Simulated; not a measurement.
# Cd4Hg2O10, r2SCAN: a self-consistent calculation at fixed positions

Program: an electronic-structure code (development build), plane waves with its own PAW datasets. The cell is a known structure type with other elements put in, at an estimated volume. It was generated, and needn't be a real material.

## Input

Lengths are in Å, energies in eV and positions fractional. Keys for the starting density, mixing and convergence are left out.

```yaml
crystal:
  lattice:
    - [6.285541, 0.0, 0.0]
    - [1.652203, 7.044216, 0.0]
    - [-0.244371, -1.529834, 5.888949]
  atoms:
    - { symbol: Cd, position: [0.7499, 0.5008, 0.3925] }
    - { symbol: Cd, position: [0.2501, 0.4992, 0.6075] }
    - { symbol: Cd, position: [0.2647, 0.1869, 0.0214] }
    - { symbol: Cd, position: [0.7353, 0.8131, 0.9786] }
    - { symbol: Hg, position: [0.7518, 0.276, 0.8316] }
    - { symbol: Hg, position: [0.2482, 0.724, 0.1684] }
    - { symbol: O, position: [0.032, 0.14, 0.764] }
    - { symbol: O, position: [0.968, 0.86, 0.236] }
    - { symbol: O, position: [0.612, 0.125, 0.942] }
    - { symbol: O, position: [0.388, 0.875, 0.058] }
    - { symbol: O, position: [0.614, 0.333, 0.581] }
    - { symbol: O, position: [0.386, 0.667, 0.419] }
    - { symbol: O, position: [0.253, 0.498, 0.956] }
    - { symbol: O, position: [0.747, 0.502, 0.044] }
    - { symbol: O, position: [0.112, 0.302, 0.353] }
    - { symbol: O, position: [0.888, 0.698, 0.647] }
kpoints:
  mp_grid: { grid: [3, 3, 3], shift: [0.0, 0.5, 0.5] }
magnetization:
  spin_polarized: false
scf:
  occupations: { method: fermi_dirac }
  lower_state_search: "off"
hamiltonian:
  pseudopotentials: { kind: paw }
  xc: r2scan
basis:
  ecutwfc: 500
```

## Result

- Free energy: -66381.9250 eV per cell, -4148.8703 eV per atom (its zero depends on the PAW datasets)
- Energy extrapolated to zero smearing: -66381.6775 eV per cell
- Valence electrons: 180
- k-points at the start of the run: 14
- Spin: not polarised

Electrons near each atom are the smooth valence density's integral over a sphere (radii in Å: Cd 1.40, Hg 1.40, O 0.95). The spheres may overlap, only waves up to 11 Å⁻¹ are summed, and the values aren't ionic charges.

| Atom | Electrons |
|---|---|
| Cd 1 | 18.79 |
| Cd 2 | 18.79 |
| Cd 3 | 18.79 |
| Cd 4 | 18.79 |
| Hg 5 | 20.13 |
| Hg 6 | 20.13 |
| O 7 | 5.63 |
| O 8 | 5.63 |
| O 9 | 5.71 |
| O 10 | 5.71 |
| O 11 | 5.69 |
| O 12 | 5.69 |
| O 13 | 5.73 |
| O 14 | 5.73 |
| O 15 | 5.52 |
| O 16 | 5.52 |

Long-wave Fourier components of the smooth valence density, as its integral over the cell times exp(-iG·r), in electrons:

| h k l | d, Å | Re | Im |
|---|---|---|---|
| 0 1 0 | 6.818 | -33.4 | 0.00 |
| 1 0 0 | 6.118 | -0.38 | 0.00 |
| 0 0 1 | 5.889 | 29.7 | 0.00 |
| 1 1 0 | 5.171 | 4.93 | 0.00 |
| 0 1 -1 | 5.142 | 9.54 | 0.00 |
| 1 0 1 | 4.284 | -24.7 | 0.00 |
| 1 1 -1 | 4.273 | 1.19 | 0.00 |
| 1 0 -1 | 4.203 | 9.53 | 0.00 |
| 1 -1 0 | 4.115 | -1.60 | 0.00 |
| 0 1 1 | 3.988 | 66.2 | 0.00 |
| 1 -1 1 | 3.668 | -9.72 | 0.00 |
| 1 1 1 | 3.587 | -36.6 | 0.00 |
| 0 2 0 | 3.409 | -21.5 | 0.00 |
| 0 2 -1 | 3.336 | -39.6 | 0.00 |

This state isn't known to be the ground state.
